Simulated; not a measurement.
# Br2TlCo2, PBEsol with spin-orbit coupling: a self-consistent calculation at fixed positions

Program: an electronic-structure code (development build), plane waves with its own PAW datasets. The cell is a known structure type with other elements put in, then strained and with its atoms displaced. It was generated, and needn't be a real material.

## Input

Lengths are in Å, energies in eV and positions fractional. Keys for the starting density, mixing and convergence are left out.

```yaml
crystal:
  lattice:
    - [0.052416, 3.89644, 0.085498]
    - [3.91727, 0.052416, 0.016115]
    - [1.956938, 1.826378, -7.063679]
  atoms:
    - { symbol: Br, position: [0.350013, 0.338178, 0.291808] }
    - { symbol: Br, position: [0.696935, 0.656802, 0.70573] }
    - { symbol: Tl, position: [0.958037, 0.028193, 0.03748] }
    - { symbol: Co, position: [0.72206, 0.242406, 0.518645] }
    - { symbol: Co, position: [0.286654, 0.72137, 0.523338] }
kpoints:
  mp_grid: { grid: [5, 5, 3], shift: [0.5, 0.5, 0.0] }
magnetization:
  noncollinear: true
  spin_orbit: true
scf:
  occupations: { method: fermi_dirac }
hamiltonian:
  pseudopotentials: { kind: paw_fr }
  xc: pbesol
basis:
  ecutwfc: 420
```

## Result

- Free energy: -26988.9017 eV per cell, -5397.7803 eV per atom (its zero depends on the PAW datasets)
- Energy extrapolated to zero smearing: -26988.7539 eV per cell
- Valence electrons: 61
- k-points at the start of the run: 38
- Spin: spinor wavefunctions, with every site's spin moment under 0.01 μB

Electrons near each atom are the smooth valence density's integral over a sphere (radii in Å: Br 1.40, Tl 1.40, Co 1.39). The spheres may overlap, only waves up to 11 Å⁻¹ are summed, and the values aren't ionic charges.

| Atom | Electrons |
|---|---|
| Br 1 | 6.18 |
| Br 2 | 6.31 |
| Tl 3 | 11.18 |
| Co 4 | 16.69 |
| Co 5 | 16.70 |

Long-wave Fourier components of the smooth valence density, as its integral over the cell times exp(-iG·r), in electrons:

| h k l | d, Å | Re | Im |
|---|---|---|---|
| 0 0 1 | 7.109 | -23.8 | 1.53 |
| 1 0 0 | 3.796 | -1.05 | 2.86 |
| 0 1 0 | 3.783 | 2.30 | -1.81 |
| 0 1 1 | 3.769 | 3.99 | -3.49 |
| 1 0 1 | 3.715 | 8.78 | 0.10 |
| 0 0 2 | 3.555 | 27.2 | -10.9 |
| 1 0 -1 | 3.073 | 16.5 | 3.01 |
| 0 1 -1 | 3.030 | 14.3 | 0.95 |
| 0 1 2 | 3.008 | 9.55 | -3.85 |
| 1 0 2 | 2.947 | 5.54 | -0.28 |
| 1 1 1 | 2.798 | -13.0 | -0.43 |
| 1 -1 0 | 2.725 | -12.7 | 5.13 |
| 1 1 0 | 2.636 | 27.0 | 2.81 |
| 1 1 2 | 2.573 | 27.7 | -6.19 |

A later search on this cell and these settings reached a state 97 meV per atom lower, so the state above isn't the ground state.
